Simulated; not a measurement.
# Cu3V2O8, PBE: a self-consistent calculation at fixed positions

Program: an electronic-structure code (development build), plane waves with its own PAW datasets. The cell is disordered. It was generated, and needn't be a real material.

## Input

Lengths are in Å, energies in eV and positions fractional. Keys for the starting density, mixing and convergence are left out.

```yaml
crystal:
  lattice:
    - [6.485901, 0.141832, -0.630721]
    - [-0.103507, 4.890332, 0.784988]
    - [0.724386, -0.150607, 5.44052]
  atoms:
    - { symbol: Cu, position: [0.640172, 0.920302, 0.998837] }
    - { symbol: Cu, position: [0.6542, 0.304235, 0.594319] }
    - { symbol: Cu, position: [0.474103, 0.805237, 0.533691] }
    - { symbol: V, position: [0.861556, 0.40885, 0.1216] }
    - { symbol: V, position: [0.047236, 0.792011, 0.694965] }
    - { symbol: O, position: [0.158261, 0.134289, 0.001074] }
    - { symbol: O, position: [0.277905, 0.366331, 0.688966] }
    - { symbol: O, position: [0.066628, 0.838016, 0.233853] }
    - { symbol: O, position: [0.99419, 0.282648, 0.723094] }
    - { symbol: O, position: [0.803879, 0.902906, 0.367396] }
    - { symbol: O, position: [0.121102, 0.226561, 0.418857] }
    - { symbol: O, position: [0.395102, 0.299802, 0.30229] }
    - { symbol: O, position: [0.358476, 0.628398, 0.094249] }
kpoints:
  mp_grid: { grid: [3, 4, 4], shift: [0.5, 0.5, 0.5] }
magnetization:
  spin_polarized: false
scf:
  occupations: { method: fermi_dirac }
  lower_state_search: "off"
hamiltonian:
  pseudopotentials: { kind: paw }
  xc: pbe
basis:
  ecutwfc: 420
```

## Result

- Free energy: -30207.0812 eV per cell, -2323.6216 eV per atom (its zero depends on the PAW datasets)
- Energy extrapolated to zero smearing: -30206.8130 eV per cell
- Valence electrons: 131
- k-points at the start of the run: 24
- Spin: not polarised

Electrons near each atom are the smooth valence density's integral over a sphere (radii in Å: Cu 1.40, V 1.40, O 0.95). The spheres may overlap, only waves up to 11 Å⁻¹ are summed, and the values aren't ionic charges.

| Atom | Electrons |
|---|---|
| Cu 1 | 18.06 |
| Cu 2 | 18.07 |
| Cu 3 | 17.98 |
| V 4 | 11.41 |
| V 5 | 11.38 |
| O 6 | 5.25 |
| O 7 | 5.27 |
| O 8 | 5.26 |
| O 9 | 5.36 |
| O 10 | 5.36 |
| O 11 | 5.29 |
| O 12 | 5.23 |
| O 13 | 5.24 |

Long-wave Fourier components of the smooth valence density, as its integral over the cell times exp(-iG·r), in electrons:

| h k l | d, Å | Re | Im |
|---|---|---|---|
| 1 0 0 | 6.513 | -9.82 | 12.1 |
| 0 0 1 | 5.442 | -12.3 | 6.22 |
| 0 1 0 | 4.913 | 10.3 | 0.60 |
| 1 0 1 | 4.254 | 11.4 | 3.24 |
| 1 0 -1 | 4.102 | 11.5 | 7.38 |
| 1 -1 0 | 3.959 | -9.76 | 14.3 |
| 0 1 1 | 3.903 | 8.15 | 3.82 |
| 1 1 0 | 3.886 | -0.52 | -4.06 |
| 0 1 -1 | 3.435 | 2.98 | 4.89 |
| 1 1 1 | 3.365 | -20.9 | 9.21 |
| 1 -1 -1 | 3.332 | -0.99 | 17.6 |
| 2 0 0 | 3.256 | 9.95 | -18.5 |
| 1 -1 1 | 3.086 | 4.56 | 3.78 |
| 1 1 -1 | 2.993 | -15.1 | -3.47 |

This state isn't known to be the ground state.
